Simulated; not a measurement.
# Na2NiBr, a composed functional: a self-consistent calculation at fixed positions

Program: an electronic-structure code (development build), plane waves with its own PAW datasets. The cell is disordered. It was generated, and needn't be a real material.

## Input

Lengths are in Å, energies in eV and positions fractional. Keys for the starting density, mixing and convergence are left out.

```yaml
crystal:
  lattice:
    - [4.766366, 0.908997, 0.0761]
    - [1.048553, 4.062793, 0.013652]
    - [-0.00499, 0.561732, 4.401485]
  atoms:
    - { symbol: Na, position: [0.537555, 0.208619, 0.144912] }
    - { symbol: Na, position: [0.393497, 0.726461, 0.595481] }
    - { symbol: Ni, position: [0.011671, 0.296483, 0.874395] }
    - { symbol: Br, position: [0.968944, 0.566118, 0.348094] }
kpoints:
  mp_grid: { grid: [4, 5, 4], shift: [0.5, 0.5, 0.0] }
magnetization:
  spin_polarized: false
scf:
  occupations: { method: fermi_dirac, width: 0.0678 }
  lower_state_search: "off"
hamiltonian:
  pseudopotentials: { kind: paw }
  xc: { exchange: { pbe: 0.31, rpbe: 0.69 }, correlation: vwn5 }
basis:
  ecutwfc: 420
```

## Result

- Free energy: -11701.1392 eV per cell, -2925.2848 eV per atom (its zero depends on the PAW datasets)
- Energy extrapolated to zero smearing: -11701.1196 eV per cell
- Valence electrons: 43
- k-points at the start of the run: 40
- Spin: not polarised

Electrons near each atom are the smooth valence density's integral over a sphere (radii in Å: Na 1.40, Ni 1.38, Br 1.40). The spheres may overlap, only waves up to 11 Å⁻¹ are summed, and the values aren't ionic charges.

| Atom | Electrons |
|---|---|
| Na 1 | 8.44 |
| Na 2 | 8.39 |
| Ni 3 | 17.49 |
| Br 4 | 6.27 |

Long-wave Fourier components of the smooth valence density, as its integral over the cell times exp(-iG·r), in electrons:

| h k l | d, Å | Re | Im |
|---|---|---|---|
| 0 0 1 | 4.401 | 6.93 | 5.82 |
| 1 0 0 | 4.388 | 7.03 | -3.19 |
| 0 1 0 | 3.767 | -7.11 | -12.6 |
| 1 1 0 | 3.756 | -4.16 | -10.9 |
| 1 0 -1 | 3.135 | 3.50 | -6.23 |
| 1 0 1 | 3.081 | 13.1 | 12.9 |
| 0 1 1 | 3.050 | 2.23 | -22.0 |
| 1 1 1 | 3.019 | 11.6 | 0.13 |
| 1 1 -1 | 2.718 | -22.5 | -2.71 |
| 0 1 -1 | 2.705 | -0.83 | -15.6 |
| 1 -1 0 | 2.398 | -9.76 | 10.7 |
| 2 1 0 | 2.389 | -13.9 | -16.1 |
| 0 0 2 | 2.201 | 0.12 | 1.83 |
| 2 0 0 | 2.194 | 18.6 | 1.71 |

This state isn't known to be the ground state.
